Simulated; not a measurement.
# Pt2Si2Ir, r2SCAN: a self-consistent calculation at fixed positions

Program: an electronic-structure code (development build), plane waves with its own PAW datasets. The cell is a known structure type with other elements put in, then strained and with its atoms displaced. It was generated, and needn't be a real material.

## Input

Lengths are in Å, energies in eV and positions fractional. Keys for the starting density, mixing and convergence are left out.

```yaml
crystal:
  lattice:
    - [0.024722, 3.985432, -0.017264]
    - [4.01653, 0.024722, -0.019871]
    - [2.04451, 2.025827, -4.843941]
  atoms:
    - { symbol: Pt, position: [0.755708, 0.290609, 0.504224] }
    - { symbol: Pt, position: [0.252621, 0.787247, 0.504011] }
    - { symbol: Si, position: [0.403391, 0.353961, 0.271082] }
    - { symbol: Si, position: [0.660458, 0.655531, 0.73962] }
    - { symbol: Ir, position: [0.942638, 0.977108, 0.994587] }
kpoints:
  mp_grid: { grid: [5, 5, 4], shift: [0.0, 0.5, 0.5] }
magnetization:
  spin_polarized: false
scf:
  occupations: { method: fermi_dirac }
  lower_state_search: "off"
hamiltonian:
  pseudopotentials: { kind: paw }
  xc: r2scan
basis:
  ecutwfc: 500
```

## Result

- Free energy: -38299.4043 eV per cell, -7659.8809 eV per atom (its zero depends on the PAW datasets)
- Energy extrapolated to zero smearing: -38299.3587 eV per cell
- Valence electrons: 61
- k-points at the start of the run: 50
- Spin: not polarised

Electrons near each atom are the smooth valence density's integral over a sphere (radii in Å: Pt 1.40, Si 1.40, Ir 1.40). The spheres may overlap, only waves up to 11 Å⁻¹ are summed, and the values aren't ionic charges.

| Atom | Electrons |
|---|---|
| Pt 1 | 17.58 |
| Pt 2 | 17.62 |
| Si 3 | 4.40 |
| Si 4 | 4.27 |
| Ir 5 | 15.68 |

Long-wave Fourier components of the smooth valence density, as its integral over the cell times exp(-iG·r), in electrons:

| h k l | d, Å | Re | Im |
|---|---|---|---|
| 0 0 1 | 4.825 | -16.0 | 1.24 |
| 0 1 1 | 3.721 | 9.41 | 2.22 |
| 0 1 0 | 3.695 | 9.52 | 1.84 |
| 1 0 1 | 3.695 | 8.52 | 5.13 |
| 1 0 0 | 3.672 | 9.01 | 4.66 |
| 1 1 1 | 2.846 | -10.0 | 10.5 |
| 1 -1 0 | 2.812 | -9.24 | -2.81 |
| 0 1 2 | 2.523 | 8.73 | 1.76 |
| 1 0 2 | 2.514 | 8.50 | 3.17 |
| 0 1 -1 | 2.499 | 9.18 | 0.90 |
| 1 0 -1 | 2.493 | 8.34 | 2.48 |
| 1 1 2 | 2.466 | 23.2 | -1.21 |
| 1 1 0 | 2.438 | 23.3 | -0.77 |
| 1 -1 -1 | 2.430 | 24.3 | 5.67 |

This state isn't known to be the ground state.
